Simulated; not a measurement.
# GeSnN8S4, PBE: a self-consistent calculation at fixed positions

Program: an electronic-structure code (development build), plane waves with its own PAW datasets. The cell is a crystal's, with a point defect. It was generated, and needn't be a real material.

## Input

Lengths are in Å, energies in eV and positions fractional. Keys for the starting density, mixing and convergence are left out.

```yaml
crystal:
  lattice:
    - [5.590752, 0.086414, -0.002625]
    - [-0.207288, 4.819801, -0.043683]
    - [1.878573, 1.251985, 9.926138]
  atoms:
    - { symbol: Ge, position: [0.191604, 0.170799, 0.2591] }
    - { symbol: Sn, position: [0.803846, 0.847448, 0.750311] }
    - { symbol: "N", position: [0.790889, 0.07996, 0.899253] }
    - { symbol: "N", position: [0.257371, 0.917156, 0.10411] }
    - { symbol: "N", position: [0.395867, 0.88234, 0.348232] }
    - { symbol: "N", position: [0.578081, 0.145781, 0.655982] }
    - { symbol: S, position: [0.871543, 0.744382, 0.415274] }
    - { symbol: S, position: [0.119466, 0.264246, 0.589319] }
    - { symbol: "N", position: [0.611881, 0.820039, 0.364833] }
    - { symbol: "N", position: [0.39347, 0.204779, 0.643868] }
    - { symbol: "N", position: [0.740119, 0.19607, 0.999102] }
    - { symbol: "N", position: [0.26138, 0.767063, 0.009975] }
    - { symbol: S, position: [0.736763, 0.384843, 0.123004] }
    - { symbol: S, position: [0.287114, 0.611236, 0.872269] }
kpoints:
  mp_grid: { grid: [4, 4, 2], shift: [0.5, 0.5, 0.5] }
magnetization:
  spin_polarized: false
scf:
  occupations: { method: gaussian, width: 0.2792 }
  lower_state_search: "off"
hamiltonian:
  pseudopotentials: { kind: paw }
  xc: pbe
total_charge: 1
basis:
  ecutwfc: 420
```

## Result

- Free energy: -16992.0616 eV per cell, -1213.7187 eV per atom (its zero depends on the PAW datasets)
- Energy extrapolated to zero smearing: -16991.8961 eV per cell
- Valence electrons: 91
- k-points at the start of the run: 16
- Spin: not polarised

Electrons near each atom are the smooth valence density's integral over a sphere (radii in Å: Ge 1.40, Sn 1.40, N 1.02, S 1.32). The spheres may overlap, only waves up to 11 Å⁻¹ are summed, and the values aren't ionic charges.

| Atom | Electrons |
|---|---|
| Ge 1 | 12.59 |
| Sn 2 | 12.29 |
| N 3 | 5.45 |
| N 4 | 5.15 |
| N 5 | 5.08 |
| N 6 | 5.67 |
| S 7 | 5.46 |
| S 8 | 5.34 |
| N 9 | 5.27 |
| N 10 | 5.75 |
| N 11 | 5.53 |
| N 12 | 5.36 |
| S 13 | 5.53 |
| S 14 | 5.52 |

Long-wave Fourier components of the smooth valence density, as its integral over the cell times exp(-iG·r), in electrons:

| h k l | d, Å | Re | Im |
|---|---|---|---|
| 0 0 1 | 9.938 | 3.28 | -0.13 |
| 1 0 0 | 5.487 | -0.32 | -0.86 |
| 1 0 1 | 5.244 | -15.6 | 0.26 |
| 0 0 2 | 4.969 | -12.6 | 0.99 |
| 0 1 0 | 4.792 | 22.6 | -1.80 |
| 0 1 1 | 4.521 | -6.53 | 0.23 |
| 1 0 -1 | 4.459 | 18.8 | 1.27 |
| 0 1 -1 | 4.137 | 3.12 | 1.32 |
| 1 0 2 | 4.090 | -6.66 | 2.71 |
| 1 -1 0 | 3.699 | 5.53 | 2.04 |
| 0 1 2 | 3.663 | -26.4 | 4.08 |
| 1 1 1 | 3.561 | -5.55 | 2.28 |
| 1 1 0 | 3.526 | -8.37 | 0.00 |
| 1 -1 1 | 3.514 | -20.5 | 1.98 |

This state isn't known to be the ground state.
